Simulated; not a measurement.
# Ru2Cl6, LDA with spin-orbit coupling: a self-consistent calculation at fixed positions

Program: an electronic-structure code (development build), plane waves with its own PAW datasets. The cell is a known structure type with other elements put in, at an estimated volume. It was generated, and needn't be a real material. It carries a charge of -2 e.

## Input

Lengths are in Å, energies in eV and positions fractional. Keys for the starting density, mixing and convergence are left out.

```yaml
crystal:
  lattice:
    - [6.313203, 0.0, 0.0]
    - [-3.156602, 5.467398, 0.0]
    - [0.0, 0.0, 5.703332]
  atoms:
    - { symbol: Ru, position: [0.0, 0.0, 0.0], spin: 2, spin_axis: [0.0, 0.0, 1.0] }
    - { symbol: Ru, position: [0.0, 0.0, 0.5], spin: 2, spin_axis: [0.0, 0.0, 1.0] }
    - { symbol: Cl, position: [0.3115, 0.3115, 0.25] }
    - { symbol: Cl, position: [0.0, 0.3115, 0.75] }
    - { symbol: Cl, position: [0.6885, 0.0, 0.25] }
    - { symbol: Cl, position: [0.6885, 0.6885, 0.75] }
    - { symbol: Cl, position: [0.0, 0.6885, 0.25] }
    - { symbol: Cl, position: [0.3115, 0.0, 0.75] }
kpoints:
  mp_grid: { grid: [4, 4, 3], shift: [0.0, 0.0, 0.5] }
magnetization:
  noncollinear: true
  spin_orbit: true
scf:
  occupations: { method: fermi_dirac }
hamiltonian:
  pseudopotentials: { kind: paw_fr }
  xc: lda
total_charge: -2
basis:
  ecutwfc: 420
```

## Result

- Free energy: -17776.9748 eV per cell, -2222.1218 eV per atom (its zero depends on the PAW datasets)
- Energy extrapolated to zero smearing: -17776.8586 eV per cell
- Valence electrons: 76
- k-points at the start of the run: 8
- Spin: spinor wavefunctions
- Total spin moment of the cell: about (0.0, 0.0, 0.2) μB

Electrons near each atom are the smooth valence density's integral over a sphere (radii in Å: Ru 1.40, Cl 1.28). The spheres may overlap, only waves up to 11 Å⁻¹ are summed, and the values aren't ionic charges. The spin moments are the program's own, under a smooth weight round each atom that overlaps its neighbours', so an atom can show some of a neighbour's spin and they needn't add up to the total.

| Atom | Electrons | Spin moment (x, y, z), μB |
|---|---|---|
| Ru 1 | 15.30 | 0.00, 0.00, 0.07 |
| Ru 2 | 15.30 | 0.00, 0.00, 0.07 |
| Cl 3 | 6.28 | 0.00, 0.00, 0.01 |
| Cl 4 | 6.28 | 0.00, 0.00, 0.01 |
| Cl 5 | 6.28 | 0.00, 0.00, 0.01 |
| Cl 6 | 6.28 | 0.00, 0.00, 0.01 |
| Cl 7 | 6.28 | 0.00, 0.00, 0.01 |
| Cl 8 | 6.28 | 0.00, 0.00, 0.01 |

Long-wave Fourier components of the smooth valence density, as the integral over the cell of the density times exp(-iG·r), in electrons:

| h k l | d, Å | Re | Im |
|---|---|---|---|
| 0 1 0 | 5.467 | 29.8 | 0.00 |
| 1 0 0 | 5.467 | 29.8 | 0.00 |
| 1 -1 0 | 5.467 | 29.8 | 0.00 |
| 1 1 0 | 3.157 | 9.24 | 0.00 |
| 1 -2 0 | 3.157 | 9.24 | 0.00 |
| 2 -1 0 | 3.157 | 9.24 | 0.00 |
| 0 0 2 | 2.852 | -1.02 | 0.00 |
| 1 1 1 | 2.762 | 15.5 | 0.00 |
| 1 1 -1 | 2.762 | -15.5 | 0.00 |
| 1 -2 1 | 2.762 | 15.5 | 0.00 |
| 1 -2 -1 | 2.762 | -15.5 | 0.00 |
| 2 -1 1 | 2.762 | -15.5 | 0.00 |
| 2 -1 -1 | 2.762 | 15.5 | 0.00 |
| 0 2 0 | 2.734 | 14.8 | 0.00 |

This state isn't known to be the ground state.
